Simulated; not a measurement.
# VC2N2Se2, r2SCAN +U with spin-orbit coupling: a self-consistent calculation at fixed positions

Program: an electronic-structure code (development build), plane waves with its own PAW datasets. The cell is a known structure type with other elements put in, at an estimated volume. It was generated, and needn't be a real material.

## Input

Lengths are in Å, energies in eV and positions fractional. Keys for the starting density, mixing and convergence are left out.

```yaml
crystal:
  lattice:
    - [4.070277, 0.0, 0.0]
    - [1.725957, 5.391655, 0.0]
    - [0.541791, 1.148639, 6.177613]
  atoms:
    - { symbol: V, position: [0.0, 0.0, 0.0], spin: 2, spin_axis: [-0.95885, 0.19694, -0.20452] }
    - { symbol: C, position: [0.22451, 0.51547, 0.78756] }
    - { symbol: C, position: [0.77549, 0.48453, 0.21244] }
    - { symbol: "N", position: [0.84415, 0.28463, 0.15861] }
    - { symbol: "N", position: [0.15585, 0.71537, 0.84139] }
    - { symbol: Se, position: [0.32667, 0.22294, 0.71543] }
    - { symbol: Se, position: [0.67333, 0.77706, 0.28457] }
kpoints:
  mp_grid: { grid: [5, 4, 3], shift: [0.0, 0.5, 0.5] }
magnetization:
  noncollinear: true
  spin_orbit: true
scf:
  occupations: { method: gaussian, width: 0.0407 }
hamiltonian:
  pseudopotentials: { kind: paw_fr }
  xc: r2scan
  hubbard:
    projectors: all-electron-ortho-atomic
    sites: [{ species: V, l: d, u_eff: 2.29 }]
basis:
  ecutwfc: 500
```

## Result

- Free energy: -15137.3630 eV per cell, -2162.4804 eV per atom (its zero depends on the PAW datasets)
- Energy extrapolated to zero smearing: -15137.3630 eV per cell
- Valence electrons: 63
- k-points at the start of the run: 30
- Spin: spinor wavefunctions
- Total spin moment of the cell: about (-2.9, 0.6, -0.6) μB

Electrons near each atom are the smooth valence density's integral over a sphere (radii in Å: V 1.40, C 1.06, N 1.02, Se 1.40). The spheres may overlap, only waves up to 11 Å⁻¹ are summed, and the values aren't ionic charges. The spin moments are the program's own, under a smooth weight round each atom that overlaps its neighbours', so an atom can show some of a neighbour's spin and they needn't add up to the total.

| Atom | Electrons | Spin moment (x, y, z), μB |
|---|---|---|
| V 1 | 12.29 | -2.22, 0.46, -0.47 |
| C 2 | 4.75 | -0.08, 0.02, -0.02 |
| C 3 | 4.75 | -0.08, 0.02, -0.02 |
| N 4 | 5.37 | -0.09, 0.02, -0.02 |
| N 5 | 5.37 | -0.09, 0.02, -0.02 |
| Se 6 | 15.46 | -0.03, 0.01, -0.01 |
| Se 7 | 15.46 | -0.03, 0.01, -0.01 |

Eigenvalues of the Hubbard occupation matrices (spin and orbital together):

- V 1 3d: 0.03 0.03 0.04 0.08 0.12 0.20 0.26 0.92 0.94 0.99

Long-wave Fourier components of the smooth valence density, as its integral over the cell times exp(-iG·r), in electrons:

| h k l | d, Å | Re | Im |
|---|---|---|---|
| 0 0 1 | 6.178 | 11.8 | 0.00 |
| 0 1 0 | 5.301 | 7.22 | 0.00 |
| 0 1 1 | 4.444 | 24.8 | 0.00 |
| 1 0 0 | 3.875 | 3.52 | 0.00 |
| 0 1 -1 | 3.702 | -10.2 | 0.00 |
| 1 1 0 | 3.689 | -8.72 | 0.00 |
| 1 1 1 | 3.404 | 0.18 | 0.00 |
| 1 0 1 | 3.323 | 43.3 | 0.00 |
| 1 0 -1 | 3.244 | -15.9 | 0.00 |
| 0 0 2 | 3.089 | -18.4 | 0.00 |
| 1 1 -1 | 2.974 | 29.8 | 0.00 |
| 0 1 2 | 2.910 | -5.70 | 0.00 |
| 1 -1 0 | 2.764 | 17.5 | 0.00 |
| 0 2 0 | 2.650 | -13.3 | 0.00 |

This state isn't known to be the ground state.
